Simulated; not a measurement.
# Al4O8H4, r2SCAN: a self-consistent calculation at fixed positions

Program: an electronic-structure code (development build), plane waves with its own PAW datasets. The cell matches entry 1011027 of the Crystallography Open Database, at 1.012 times its volume per atom.

## Input

Lengths are in Å, energies in eV and positions fractional. Keys for the starting density, mixing and convergence are left out.

```yaml
crystal:
  lattice:
    - [4.417043, 0.0, 0.0]
    - [0.0, 9.426371, 0.0]
    - [0.0, 0.0, 2.851]
  atoms:
    - { symbol: Al, position: [0.964, 0.146, 0.75] }
    - { symbol: Al, position: [0.036, 0.854, 0.25] }
    - { symbol: Al, position: [0.464, 0.354, 0.25] }
    - { symbol: Al, position: [0.536, 0.646, 0.75] }
    - { symbol: O, position: [0.27, 0.8, 0.75] }
    - { symbol: O, position: [0.73, 0.2, 0.25] }
    - { symbol: O, position: [0.77, 0.7, 0.25] }
    - { symbol: O, position: [0.23, 0.3, 0.75] }
    - { symbol: O, position: [0.79, 0.948, 0.75] }
    - { symbol: O, position: [0.21, 0.052, 0.25] }
    - { symbol: O, position: [0.29, 0.552, 0.25] }
    - { symbol: O, position: [0.71, 0.448, 0.75] }
    - { symbol: H, position: [0.0, 0.0, 0.0] }
    - { symbol: H, position: [0.0, 0.0, 0.5] }
    - { symbol: H, position: [0.5, 0.5, 0.0] }
    - { symbol: H, position: [0.5, 0.5, 0.5] }
kpoints:
  mp_grid: { grid: [4, 2, 6], shift: [0.0, 0.0, 0.5] }
magnetization:
  spin_polarized: false
scf:
  occupations: { method: fermi_dirac }
  lower_state_search: "off"
hamiltonian:
  pseudopotentials: { kind: paw }
  xc: r2scan
basis:
  ecutwfc: 500
```

## Result

- Free energy: -6777.3436 eV per cell, -423.5840 eV per atom (its zero depends on the PAW datasets)
- Energy extrapolated to zero smearing: -6777.3436 eV per cell
- Valence electrons: 64
- k-points at the start of the run: 18
- Spin: not polarised

Electrons near each atom are the smooth valence density's integral over a sphere (radii in Å: Al 1.40, O 0.95, H 0.66). The spheres may overlap, only waves up to 11 Å⁻¹ are summed, and the values aren't ionic charges.

| Atom | Electrons |
|---|---|
| Al 1 | 4.18 |
| Al 2 | 4.18 |
| Al 3 | 4.18 |
| Al 4 | 4.18 |
| O 5 | 5.92 |
| O 6 | 5.92 |
| O 7 | 5.92 |
| O 8 | 5.92 |
| O 9 | 5.83 |
| O 10 | 5.83 |
| O 11 | 5.83 |
| O 12 | 5.83 |
| H 13 | 0.94 |
| H 14 | 0.94 |
| H 15 | 0.94 |
| H 16 | 0.94 |

Long-wave Fourier components of the smooth valence density, as its integral over the cell times exp(-iG·r), in electrons:

| h k l | d, Å | Re | Im |
|---|---|---|---|
| 0 2 0 | 4.713 | 0.65 | 0.00 |
| 1 1 0 | 4.000 | 9.02 | 0.00 |
| 1 -1 0 | 4.000 | 9.02 | 0.00 |
| 1 2 0 | 3.223 | 0.95 | 0.00 |
| 1 -2 0 | 3.223 | -0.95 | 0.00 |
| 1 3 0 | 2.560 | 5.18 | 0.00 |
| 1 -3 0 | 2.560 | 5.18 | 0.00 |
| 0 2 1 | 2.439 | -18.1 | 0.00 |
| 0 2 -1 | 2.439 | 18.1 | 0.00 |
| 1 0 1 | 2.395 | 0.71 | 0.00 |
| 1 0 -1 | 2.395 | -0.71 | 0.00 |
| 0 4 0 | 2.357 | 10.2 | 0.00 |
| 1 1 1 | 2.322 | 0.64 | 0.00 |
| 1 1 -1 | 2.322 | -0.64 | 0.00 |

This state isn't known to be the ground state.
